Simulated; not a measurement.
# Sn2Mn6N2, r2SCAN: a self-consistent calculation at fixed positions

Program: an electronic-structure code (development build), plane waves with its own PAW datasets. The cell matches entry 1009050 of the Crystallography Open Database, at 1.008 times its volume per atom.

## Input

Lengths are in Å, energies in eV and positions fractional. Keys for the starting density, mixing and convergence are left out.

```yaml
crystal:
  lattice:
    - [8.14025476, 0.0, 0.0]
    - [0.0, 4.07012738, 0.0]
    - [0.0, 0.0, 4.07012738]
  atoms:
    - { symbol: Sn, position: [0.0, 0.0, 0.0] }
    - { symbol: Sn, position: [0.5, 0.0, 0.0] }
    - { symbol: Mn, position: [0.0, 0.5, 0.5], spin: 4.5 }
    - { symbol: Mn, position: [0.5, 0.5, 0.5], spin: -4.5 }
    - { symbol: Mn, position: [0.25, 0.0, 0.5], spin: 4.5 }
    - { symbol: Mn, position: [0.75, 0.0, 0.5], spin: -4.5 }
    - { symbol: Mn, position: [0.25, 0.5, 0.0], spin: 4.5 }
    - { symbol: Mn, position: [0.75, 0.5, 0.0], spin: -4.5 }
    - { symbol: "N", position: [0.25, 0.5, 0.5] }
    - { symbol: "N", position: [0.75, 0.5, 0.5] }
kpoints:
  mp_grid: { grid: [3, 5, 5], shift: [0.5, 0.5, 0.5] }
magnetization:
  spin_polarized: true
scf:
  occupations: { method: methfessel_paxton, width: 0.0261 }
hamiltonian:
  pseudopotentials: { kind: paw }
  xc: r2scan
basis:
  ecutwfc: 500
```

## Result

- Free energy: -36274.1741 eV per cell, -3627.4174 eV per atom (its zero depends on the PAW datasets)
- Energy extrapolated to zero smearing: -36274.1739 eV per cell
- Valence electrons: 128
- k-points at the start of the run: 38 (the crystal's symmetry wasn't imposed)
- Spin: collinear
- Total spin moment of the cell: about -7.2 μB

Electrons near each atom are the smooth valence density's integral over a sphere (radii in Å: Sn 1.40, Mn 1.40, N 1.02). The spheres may overlap, only waves up to 11 Å⁻¹ are summed, and the values aren't ionic charges. The spin moments are the program's own, from other spheres that don't overlap.

| Atom | Electrons | Spin moment, μB |
|---|---|---|
| Sn 1 | 12.49 | 0.04 |
| Sn 2 | 12.49 | 0.04 |
| Mn 3 | 14.59 | -3.20 |
| Mn 4 | 14.59 | -3.20 |
| Mn 5 | 14.61 | 3.16 |
| Mn 6 | 14.61 | 3.16 |
| Mn 7 | 14.59 | -3.20 |
| Mn 8 | 14.59 | -3.20 |
| N 9 | 5.07 | 0.02 |
| N 10 | 5.07 | 0.02 |

Long-wave Fourier components of the smooth valence density, as its integral over the cell times exp(-iG·r), in electrons:

| h k l | d, Å | Re | Im |
|---|---|---|---|
| 0 0 1 | 4.070 | -11.9 | 0.00 |
| 0 1 0 | 4.070 | -11.8 | 0.00 |
| 2 0 0 | 4.070 | -11.9 | 0.00 |
| 0 1 1 | 2.878 | 2.08 | 0.00 |
| 0 1 -1 | 2.878 | 2.08 | 0.00 |
| 2 0 1 | 2.878 | 2.06 | 0.00 |
| 2 0 -1 | 2.878 | 2.06 | 0.00 |
| 2 1 0 | 2.878 | 2.08 | 0.00 |
| 2 -1 0 | 2.878 | 2.08 | 0.00 |
| 2 1 1 | 2.350 | 59.7 | 0.00 |
| 2 1 -1 | 2.350 | 59.7 | 0.00 |
| 2 -1 1 | 2.350 | 59.7 | 0.00 |
| 2 -1 -1 | 2.350 | 59.7 | 0.00 |
| 0 0 2 | 2.035 | 60.9 | 0.00 |

This state isn't known to be the ground state.
